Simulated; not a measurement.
# Au4Se8Tb4, r2SCAN: a self-consistent calculation at fixed positions

Program: an electronic-structure code (development build), plane waves with its own PAW datasets. The cell is a known structure type with other elements put in, at an estimated volume. It was generated, and needn't be a real material.

## Input

Lengths are in Å, energies in eV and positions fractional. Keys for the starting density, mixing and convergence are left out.

```yaml
crystal:
  lattice:
    - [7.186279, 0.0, 0.0]
    - [0.0, 8.60791, 0.0]
    - [-1.8157, 0.0, 6.669074]
  atoms:
    - { symbol: Au, position: [0.2176, 0.6311, 0.0087] }
    - { symbol: Au, position: [0.7824, 0.1311, 0.4913] }
    - { symbol: Au, position: [0.7824, 0.3689, 0.9913] }
    - { symbol: Au, position: [0.2176, 0.8689, 0.5087] }
    - { symbol: Se, position: [0.4157, 0.8314, 0.2506] }
    - { symbol: Se, position: [0.5843, 0.3314, 0.2494] }
    - { symbol: Se, position: [0.5843, 0.1686, 0.7494] }
    - { symbol: Se, position: [0.4157, 0.6686, 0.7506] }
    - { symbol: Tb, position: [0.275, 0.366, 0.488] }
    - { symbol: Tb, position: [0.725, 0.866, 0.012] }
    - { symbol: Tb, position: [0.725, 0.634, 0.512] }
    - { symbol: Tb, position: [0.275, 0.134, 0.988] }
    - { symbol: Se, position: [0.9795, 0.5764, 0.2122] }
    - { symbol: Se, position: [0.0205, 0.0764, 0.2878] }
    - { symbol: Se, position: [0.0205, 0.4236, 0.7878] }
    - { symbol: Se, position: [0.9795, 0.9236, 0.7122] }
kpoints:
  mp_grid: { grid: [3, 2, 3], shift: [0.0, 0.5, 0.5] }
magnetization:
  spin_polarized: false
scf:
  occupations: { method: fermi_dirac }
  lower_state_search: standard
hamiltonian:
  pseudopotentials: { kind: paw }
  xc: r2scan
basis:
  ecutwfc: 500
```

## Result

- Free energy: -136300.1304 eV per cell, -8518.7581 eV per atom (its zero depends on the PAW datasets)
- Energy extrapolated to zero smearing: -136299.7132 eV per cell
- Valence electrons: 280
- k-points at the start of the run: 5
- Spin: not polarised

Electrons near each atom are the smooth valence density's integral over a sphere (radii in Å: Au 1.40, Se 1.40, Tb 1.40). The spheres may overlap, only waves up to 11 Å⁻¹ are summed, and the values aren't ionic charges.

| Atom | Electrons |
|---|---|
| Au 1 | 17.95 |
| Au 2 | 17.95 |
| Au 3 | 17.95 |
| Au 4 | 17.95 |
| Se 5 | 15.15 |
| Se 6 | 15.15 |
| Se 7 | 15.15 |
| Se 8 | 15.15 |
| Tb 9 | 16.69 |
| Tb 10 | 16.69 |
| Tb 11 | 16.69 |
| Tb 12 | 16.69 |
| Se 13 | 15.17 |
| Se 14 | 15.17 |
| Se 15 | 15.17 |
| Se 16 | 15.17 |

Long-wave Fourier components of the smooth valence density, as its integral over the cell times exp(-iG·r), in electrons:

| h k l | d, Å | Re | Im |
|---|---|---|---|
| 1 0 0 | 6.934 | 11.0 | 0.00 |
| 1 1 0 | 5.400 | 21.8 | 0.00 |
| 1 -1 0 | 5.400 | -21.8 | 0.00 |
| 0 1 1 | 5.272 | -14.0 | 0.00 |
| 0 1 -1 | 5.272 | -14.0 | 0.00 |
| 1 1 -1 | 4.692 | -11.4 | 0.00 |
| 1 -1 -1 | 4.692 | -11.4 | 0.00 |
| 0 2 0 | 4.304 | -8.23 | 0.00 |
| 1 1 1 | 3.831 | -36.5 | 0.00 |
| 1 -1 1 | 3.831 | -36.5 | 0.00 |
| 1 2 0 | 3.657 | 49.9 | 0.00 |
| 1 -2 0 | 3.657 | 49.9 | 0.00 |
| 0 2 1 | 3.616 | 3.73 | 0.00 |
| 0 2 -1 | 3.616 | -3.73 | 0.00 |

This state isn't known to be the ground state.
